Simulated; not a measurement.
# Ru4N2, a composed functional: a self-consistent calculation at fixed positions

Program: an electronic-structure code (development build), plane waves with its own PAW datasets. The cell is a known structure type with other elements put in, then strained and with its atoms displaced. It was generated, and needn't be a real material.

## Input

Lengths are in Å, energies in eV and positions fractional. Keys for the starting density, mixing and convergence are left out.

```yaml
crystal:
  lattice:
    - [3.032922, 0.022808, -0.00346]
    - [0.036813, 4.854688, 0.008724]
    - [-0.005268, 0.008229, 4.611493]
  atoms:
    - { symbol: Ru, position: [0.003193, 0.320625, 0.243995] }
    - { symbol: Ru, position: [0.50893, 0.181535, 0.750397] }
    - { symbol: Ru, position: [0.987285, 0.672058, 0.748839] }
    - { symbol: Ru, position: [0.49305, 0.826249, 0.240029] }
    - { symbol: "N", position: [0.993167, 0.000529, 0.003735] }
    - { symbol: "N", position: [0.495717, 0.512343, 0.510442] }
kpoints:
  mp_grid: { grid: [6, 4, 4], shift: [0.5, 0.5, 0.0] }
magnetization:
  spin_polarized: false
scf:
  occupations: { method: methfessel_paxton, width: 0.0102 }
  lower_state_search: "off"
hamiltonian:
  pseudopotentials: { kind: paw }
  xc: { exchange: { slater: 0.61, rpw86: 0.39 }, correlation: vwn5 }
basis:
  ecutwfc: 420
```

## Result

- Free energy: -24127.0722 eV per cell, -4021.1787 eV per atom (its zero depends on the PAW datasets)
- Energy extrapolated to zero smearing: -24127.0722 eV per cell
- Valence electrons: 74
- k-points at the start of the run: 48
- Spin: not polarised

Electrons near each atom are the smooth valence density's integral over a sphere (radii in Å: Ru 1.40, N 1.02). The spheres may overlap, only waves up to 11 Å⁻¹ are summed, and the values aren't ionic charges.

| Atom | Electrons |
|---|---|
| Ru 1 | 15.53 |
| Ru 2 | 15.56 |
| Ru 3 | 15.63 |
| Ru 4 | 15.61 |
| N 5 | 5.25 |
| N 6 | 5.21 |

Long-wave Fourier components of the smooth valence density, as its integral over the cell times exp(-iG·r), in electrons:

| h k l | d, Å | Re | Im |
|---|---|---|---|
| 0 1 0 | 4.854 | -0.27 | -0.24 |
| 0 0 1 | 4.612 | 1.23 | 0.21 |
| 0 1 1 | 3.349 | 7.16 | -1.38 |
| 0 1 -1 | 3.337 | 6.98 | 1.07 |
| 1 0 0 | 3.033 | -0.02 | 0.77 |
| 1 1 0 | 2.590 | -8.89 | -0.27 |
| 1 -1 0 | 2.555 | -8.78 | 0.24 |
| 1 0 -1 | 2.537 | 7.02 | 0.44 |
| 1 0 1 | 2.531 | 3.77 | -0.11 |
| 0 2 0 | 2.427 | -13.2 | -0.41 |
| 0 0 2 | 2.306 | -23.5 | -2.01 |
| 1 1 -1 | 2.258 | 24.7 | -0.29 |
| 1 1 1 | 2.258 | -25.2 | -0.59 |
| 1 -1 -1 | 2.238 | -25.0 | 0.11 |

This state isn't known to be the ground state.
